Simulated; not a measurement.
# Pt3La, PBE: a self-consistent calculation at fixed positions

Program: an electronic-structure code (development build), plane waves with its own PAW datasets. The cell is a known structure type with other elements put in, at an estimated volume. It was generated, and needn't be a real material.

## Input

Lengths are in Å, energies in eV and positions fractional. Keys for the starting density, mixing and convergence are left out.

```yaml
crystal:
  lattice:
    - [4.225293, 0.0, 0.0]
    - [0.0, 4.225293, 0.0]
    - [0.0, 0.0, 4.225293]
  atoms:
    - { symbol: Pt, position: [0.0, 0.5, 0.5] }
    - { symbol: Pt, position: [0.5, 0.0, 0.5] }
    - { symbol: Pt, position: [0.5, 0.5, 0.0] }
    - { symbol: La, position: [0.0, 0.0, 0.0] }
kpoints:
  mp_grid: { grid: [4, 4, 4], shift: [0.5, 0.5, 0.5] }
magnetization:
  spin_polarized: false
scf:
  occupations: { method: fermi_dirac }
  lower_state_search: "off"
hamiltonian:
  pseudopotentials: { kind: paw }
  xc: pbe
basis:
  ecutwfc: 420
```

## Result

- Free energy: -43822.5837 eV per cell, -10955.6459 eV per atom (its zero depends on the PAW datasets)
- Energy extrapolated to zero smearing: -43822.5397 eV per cell
- Valence electrons: 65
- k-points at the start of the run: 4
- Spin: not polarised

Electrons near each atom are the smooth valence density's integral over a sphere (radii in Å: Pt 1.40, La 1.40). The spheres may overlap, only waves up to 11 Å⁻¹ are summed, and the values aren't ionic charges.

| Atom | Electrons |
|---|---|
| Pt 1 | 16.92 |
| Pt 2 | 16.92 |
| Pt 3 | 16.92 |
| La 4 | 8.46 |

Long-wave Fourier components of the smooth valence density, as its integral over the cell times exp(-iG·r), in electrons:

| h k l | d, Å | Re | Im |
|---|---|---|---|
| 0 0 1 | 4.225 | -7.42 | 0.00 |
| 0 1 0 | 4.225 | -7.42 | 0.00 |
| 1 0 0 | 4.225 | -7.42 | 0.00 |
| 0 1 1 | 2.988 | -6.82 | 0.00 |
| 0 1 -1 | 2.988 | -6.82 | 0.00 |
| 1 0 1 | 2.988 | -6.82 | 0.00 |
| 1 0 -1 | 2.988 | -6.82 | 0.00 |
| 1 1 0 | 2.988 | -6.82 | 0.00 |
| 1 -1 0 | 2.988 | -6.82 | 0.00 |
| 1 1 1 | 2.439 | 28.4 | 0.00 |
| 1 1 -1 | 2.439 | 28.4 | 0.00 |
| 1 -1 1 | 2.439 | 28.4 | 0.00 |
| 1 -1 -1 | 2.439 | 28.4 | 0.00 |
| 0 0 2 | 2.113 | 22.7 | 0.00 |

This state isn't known to be the ground state.
